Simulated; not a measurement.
# Na4Br4, PBE: a self-consistent calculation at fixed positions

Program: an electronic-structure code (development build), plane waves with its own PAW datasets. The cell is strained, with displaced atoms. It was generated, and needn't be a real material.

## Input

Lengths are in Å, energies in eV and positions fractional. Keys for the starting density, mixing and convergence are left out.

```yaml
crystal:
  lattice:
    - [-3.095744, 6.052179, 3.037027]
    - [3.033317, -3.065083, 6.089615]
    - [3.037052, 3.011159, -0.02883]
  atoms:
    - { symbol: Na, position: [0.043993, 0.007475, 0.99845] }
    - { symbol: Na, position: [0.018122, 0.526537, 0.457493] }
    - { symbol: Na, position: [0.528577, 0.791749, 0.689841] }
    - { symbol: Na, position: [0.460796, 0.239766, 0.281847] }
    - { symbol: Br, position: [0.261086, 0.363431, 0.916704] }
    - { symbol: Br, position: [0.26529, 0.841588, 0.313711] }
    - { symbol: Br, position: [0.725379, 0.131177, 0.63929] }
    - { symbol: Br, position: [0.712292, 0.588878, 0.205896] }
kpoints:
  mp_grid: { grid: [3, 3, 5], shift: [0.5, 0.0, 0.0] }
magnetization:
  spin_polarized: false
scf:
  occupations: { method: fermi_dirac }
  lower_state_search: "off"
hamiltonian:
  pseudopotentials: { kind: paw }
  xc: pbe
basis:
  ecutwfc: 420
```

## Result

- Free energy: -17090.3650 eV per cell, -2136.2956 eV per atom (its zero depends on the PAW datasets)
- Energy extrapolated to zero smearing: -17090.3650 eV per cell
- Valence electrons: 64
- k-points at the start of the run: 23
- Spin: not polarised

Electrons near each atom are the smooth valence density's integral over a sphere (radii in Å: Na 1.40, Br 1.40). The spheres may overlap, only waves up to 11 Å⁻¹ are summed, and the values aren't ionic charges.

| Atom | Electrons |
|---|---|
| Na 1 | 8.18 |
| Na 2 | 8.23 |
| Na 3 | 8.29 |
| Na 4 | 8.27 |
| Br 5 | 6.13 |
| Br 6 | 6.14 |
| Br 7 | 6.10 |
| Br 8 | 6.11 |

Long-wave Fourier components of the smooth valence density, as the integral over the cell of the density times exp(-iG·r), in electrons:

| h k l | d, Å | Re | Im |
|---|---|---|---|
| 0 1 0 | 7.346 | 1.02 | -0.08 |
| 1 0 0 | 7.049 | -3.43 | -3.81 |
| 1 -1 0 | 5.600 | -0.53 | -2.12 |
| 1 1 0 | 4.692 | -3.85 | -0.35 |
| 0 0 1 | 4.109 | -3.44 | -5.07 |
| 1 0 1 | 4.076 | -0.08 | -6.04 |
| 0 2 0 | 3.673 | -0.21 | -0.33 |
| 1 -1 1 | 3.656 | -0.07 | -2.19 |
| 0 1 1 | 3.654 | 3.14 | 1.13 |
| 2 0 0 | 3.525 | 11.2 | -6.12 |
| 0 1 -1 | 3.522 | 12.1 | -9.11 |
| 1 -2 0 | 3.520 | 13.1 | 6.12 |
| 1 1 1 | 3.478 | 13.4 | -2.72 |
| 2 -1 0 | 3.420 | -3.55 | -3.42 |

This state isn't known to be the ground state.
